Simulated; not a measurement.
# Ge2Mn6, r2SCAN: a self-consistent calculation at fixed positions

Program: an electronic-structure code (development build), plane waves with its own PAW datasets. The cell is strained, with displaced atoms. It was generated, and needn't be a real material.

## Input

Lengths are in Å, energies in eV and positions fractional. Keys for the starting density, mixing and convergence are left out.

```yaml
crystal:
  lattice:
    - [3.775946, 0.119227, -3.730158]
    - [0.125072, 3.712663, 0.005845]
    - [3.758751, 0.130917, 3.712963]
  atoms:
    - { symbol: Ge, position: [0.049182, 0.05574, 0.977337] }
    - { symbol: Ge, position: [0.50194, 0.978831, 0.51935] }
    - { symbol: Mn, position: [0.302245, 0.546857, 0.746408] }
    - { symbol: Mn, position: [0.795713, 0.471623, 0.233882] }
    - { symbol: Mn, position: [0.002723, 0.986334, 0.489838] }
    - { symbol: Mn, position: [0.46375, 4.3e-05, 0.999244] }
    - { symbol: Mn, position: [0.233532, 0.525749, 0.266075] }
    - { symbol: Mn, position: [0.757433, 0.523967, 0.785506] }
kpoints:
  mp_grid: { grid: [4, 5, 4], shift: [0.5, 0.0, 0.5] }
magnetization:
  spin_polarized: false
scf:
  occupations: { method: gaussian, width: 0.0143 }
  lower_state_search: "off"
hamiltonian:
  pseudopotentials: { kind: paw }
  xc: r2scan
basis:
  ecutwfc: 500
```

## Result

- Free energy: -32023.4808 eV per cell, -4002.9351 eV per atom (its zero depends on the PAW datasets)
- Energy extrapolated to zero smearing: -32023.4800 eV per cell
- Valence electrons: 118
- k-points at the start of the run: 40
- Spin: not polarised

Electrons near each atom are the smooth valence density's integral over a sphere (radii in Å: Ge 1.40, Mn 1.40). The spheres may overlap, only waves up to 11 Å⁻¹ are summed, and the values aren't ionic charges.

| Atom | Electrons |
|---|---|
| Ge 1 | 13.54 |
| Ge 2 | 13.36 |
| Mn 3 | 15.05 |
| Mn 4 | 14.71 |
| Mn 5 | 14.75 |
| Mn 6 | 14.94 |
| Mn 7 | 14.87 |
| Mn 8 | 14.75 |

Long-wave Fourier components of the smooth valence density, as the integral over the cell of the density times exp(-iG·r), in electrons:

| h k l | d, Å | Re | Im |
|---|---|---|---|
| 1 0 0 | 5.303 | 1.22 | -6.57 |
| 0 0 1 | 5.278 | 2.65 | 2.26 |
| 1 0 1 | 3.761 | -2.13 | -9.18 |
| 1 0 -1 | 3.721 | -1.56 | 7.77 |
| 0 1 0 | 3.707 | -1.68 | 3.70 |
| 0 1 1 | 3.106 | -7.04 | -3.40 |
| 1 1 0 | 3.104 | 1.87 | -10.7 |
| 1 -1 0 | 2.976 | -5.70 | -0.78 |
| 0 1 -1 | 2.965 | 1.87 | -7.80 |
| 1 1 1 | 2.733 | -1.30 | -8.10 |
| 2 0 0 | 2.652 | -0.03 | 8.57 |
| 0 0 2 | 2.639 | -0.44 | 5.38 |
| 1 -1 -1 | 2.631 | -1.15 | -13.9 |
| 1 1 -1 | 2.622 | -6.01 | -14.9 |

This state isn't known to be the ground state. Spin polarisation was switched off, and a magnetic state may lie much lower.
